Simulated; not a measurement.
# ZnNi, PBE with spin-orbit coupling: a self-consistent calculation at fixed positions

Program: an electronic-structure code (development build), plane waves with its own PAW datasets. The cell matches entry 1523094 of the Crystallography Open Database, at 0.997 times its volume per atom.

## Input

Lengths are in Å, energies in eV and positions fractional. Keys for the starting density, mixing and convergence are left out.

```yaml
crystal:
  lattice:
    - [0.0, 2.70299765, 2.70299765]
    - [2.70299765, 0.0, 2.70299765]
    - [2.70299765, 2.70299765, 0.0]
  atoms:
    - { symbol: Zn, position: [0.25, 0.25, 0.25] }
    - { symbol: Ni, position: [0.0, 0.0, 0.0], spin: 2, spin_axis: [0.70711, 0.70711, 0.0] }
kpoints:
  mp_grid: { grid: [6, 6, 6], shift: [0.0, 0.0, 0.0] }
magnetization:
  noncollinear: true
  spin_orbit: true
scf:
  occupations: { method: fermi_dirac, width: 0.1202 }
hamiltonian:
  pseudopotentials: { kind: paw_fr }
  xc: pbe
basis:
  ecutwfc: 420
```

## Result

- Free energy: -9157.4876 eV per cell, -4578.7438 eV per atom (its zero depends on the PAW datasets)
- Energy extrapolated to zero smearing: -9157.4490 eV per cell
- Valence electrons: 30
- k-points at the start of the run: 75
- Spin: spinor wavefunctions, with every site's spin moment under 0.01 μB

Electrons near each atom are the smooth valence density's integral over a sphere (radii in Å: Zn 1.40, Ni 1.38). The spheres may overlap, only waves up to 11 Å⁻¹ are summed, and the values aren't ionic charges.

| Atom | Electrons |
|---|---|
| Zn 1 | 11.36 |
| Ni 2 | 17.44 |

Long-wave Fourier components of the smooth valence density, as its integral over the cell times exp(-iG·r), in electrons:

| h k l | d, Å | Re | Im |
|---|---|---|---|
| 0 0 1 | 3.121 | 13.8 | -8.57 |
| 0 1 0 | 3.121 | 13.8 | -8.57 |
| 1 0 0 | 3.121 | 13.8 | -8.57 |
| 1 1 1 | 3.121 | 13.8 | 8.57 |
| 0 1 1 | 2.703 | 4.99 | 0.00 |
| 1 0 1 | 2.703 | 4.99 | 0.00 |
| 1 1 0 | 2.703 | 4.99 | 0.00 |
| 0 1 -1 | 1.911 | 16.3 | 0.00 |
| 1 0 -1 | 1.911 | 16.3 | 0.00 |
| 1 1 2 | 1.911 | 16.3 | 0.00 |
| 1 2 1 | 1.911 | 16.3 | 0.00 |
| 1 -1 0 | 1.911 | 16.3 | 0.00 |
| 2 1 1 | 1.911 | 16.3 | 0.00 |
| 1 1 -1 | 1.630 | 8.66 | -5.25 |

This state isn't known to be the ground state.
